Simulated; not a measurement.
# HfNiSn, a composed functional: a self-consistent calculation at fixed positions

Program: an electronic-structure code (development build), plane waves with its own PAW datasets. The cell matches entry 1538590 of the Crystallography Open Database, at 0.987 times its volume per atom.

## Input

Lengths are in Å, energies in eV and positions fractional. Keys for the starting density, mixing and convergence are left out.

```yaml
crystal:
  lattice:
    - [0.0, 3.028136, 3.028136]
    - [3.028136, 0.0, 3.028136]
    - [3.028136, 3.028136, 0.0]
  atoms:
    - { symbol: Hf, position: [0.0, 0.0, 0.0] }
    - { symbol: Ni, position: [0.5, 0.5, 0.5], spin: 2.0 }
    - { symbol: Sn, position: [0.25, 0.25, 0.25] }
kpoints:
  mp_grid: { grid: [5, 5, 5], shift: [0, 0, 0] }
magnetization:
  spin_polarized: true
scf:
  occupations: { method: cold, width: 0.0165 }
hamiltonian:
  pseudopotentials: { kind: paw }
  xc:
    exchange: pbe
    correlation: pbe
    exx: { coeff: 0.398, omega: 0.306 }
basis:
  ecutwfc: 420
```

## Result

- Free energy: -27588.6822 eV per cell, -9196.2274 eV per atom (its zero depends on the PAW datasets)
- Energy extrapolated to zero smearing: -27588.6822 eV per cell
- Valence electrons: 58
- k-points at the start of the run: 10
- Spin: collinear
- Total spin moment of the cell: about 0.8 μB

Electrons near each atom are the smooth valence density's integral over a sphere (radii in Å: Hf 1.40, Ni 1.38, Sn 1.40). The spheres may overlap, only waves up to 11 Å⁻¹ are summed, and the values aren't ionic charges. The spin moments are the program's own, from other spheres that don't overlap.

| Atom | Electrons | Spin moment, μB |
|---|---|---|
| Hf 1 | 24.11 | -0.08 |
| Ni 2 | 17.64 | 0.97 |
| Sn 3 | 13.03 | -0.01 |

Long-wave Fourier components of the smooth valence density, as its integral over the cell times exp(-iG·r), in electrons:

| h k l | d, Å | Re | Im |
|---|---|---|---|
| 0 1 0 | 3.497 | 4.42 | -9.23 |
| 1 0 0 | 3.497 | 4.38 | -9.22 |
| 0 0 1 | 3.497 | 4.42 | -9.23 |
| 1 1 1 | 3.497 | 4.42 | 9.23 |
| 0 1 1 | 3.028 | 22.8 | 0.01 |
| 1 0 1 | 3.028 | 22.8 | -0.01 |
| 1 1 0 | 3.028 | 22.8 | -0.01 |
| 0 1 -1 | 2.141 | 29.8 | 0.00 |
| 1 0 -1 | 2.141 | 29.9 | 0.00 |
| 1 -1 0 | 2.141 | 29.9 | 0.00 |
| 1 2 1 | 2.141 | 29.8 | 0.00 |
| 2 1 1 | 2.141 | 29.9 | 0.00 |
| 1 1 2 | 2.141 | 29.8 | 0.00 |
| 0 2 1 | 1.826 | 1.14 | 4.47 |

This state isn't known to be the ground state.
